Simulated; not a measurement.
# SPr, a composed functional: a self-consistent calculation at fixed positions

Program: an electronic-structure code (development build), plane waves with its own PAW datasets. The cell is a known structure type with other elements put in, then strained and with its atoms displaced. It was generated, and needn't be a real material.

## Input

Lengths are in Å, energies in eV and positions fractional. Keys for the starting density, mixing and convergence are left out.

```yaml
crystal:
  lattice:
    - [0.004525, 2.907472, 2.906357]
    - [2.897891, 0.011066, 2.899816]
    - [2.907463, 2.910504, 0.001494]
  atoms:
    - { symbol: S, position: [0.47325, 0.440839, 0.563996] }
    - { symbol: Pr, position: [0.998224, 0.987495, 0.037052] }
kpoints:
  mp_grid: { grid: [5, 5, 5], shift: [0.5, 0.5, 0.0] }
magnetization:
  spin_polarized: false
scf:
  occupations: { method: fermi_dirac }
  lower_state_search: standard
hamiltonian:
  pseudopotentials: { kind: paw }
  xc: { exchange: r2scan, correlation: pbe }
basis:
  ecutwfc: 500
```

## Result

- Free energy: -7857.0151 eV per cell, -3928.5076 eV per atom (its zero depends on the PAW datasets)
- Energy extrapolated to zero smearing: -7856.8716 eV per cell
- Valence electrons: 19
- k-points at the start of the run: 63
- Spin: not polarised

Electrons near each atom are the smooth valence density's integral over a sphere (radii in Å: S 1.32, Pr 1.40). The spheres may overlap, only waves up to 11 Å⁻¹ are summed, and the values aren't ionic charges.

| Atom | Electrons |
|---|---|
| S 1 | 5.50 |
| Pr 2 | 10.43 |

Long-wave Fourier components of the smooth valence density, as its integral over the cell times exp(-iG·r), in electrons:

| h k l | d, Å | Re | Im |
|---|---|---|---|
| 1 1 1 | 3.358 | 3.25 | -1.38 |
| 0 0 1 | 3.355 | 3.38 | -0.23 |
| 1 0 0 | 3.351 | 3.33 | -0.47 |
| 0 1 0 | 3.341 | 3.47 | -0.66 |
| 1 0 1 | 2.903 | 7.65 | -1.75 |
| 1 1 0 | 2.902 | 7.45 | 1.77 |
| 0 1 1 | 2.900 | 7.77 | -0.89 |
| 1 1 2 | 2.057 | 3.34 | -1.21 |
| 2 1 1 | 2.055 | 3.47 | -0.07 |
| 1 0 -1 | 2.053 | 3.29 | 1.11 |
| 0 1 -1 | 2.050 | 3.11 | 1.42 |
| 1 2 1 | 2.050 | 3.38 | 0.27 |
| 1 -1 0 | 2.047 | 3.48 | -0.36 |
| 2 1 2 | 1.754 | 1.15 | -0.54 |

This state isn't known to be the ground state.
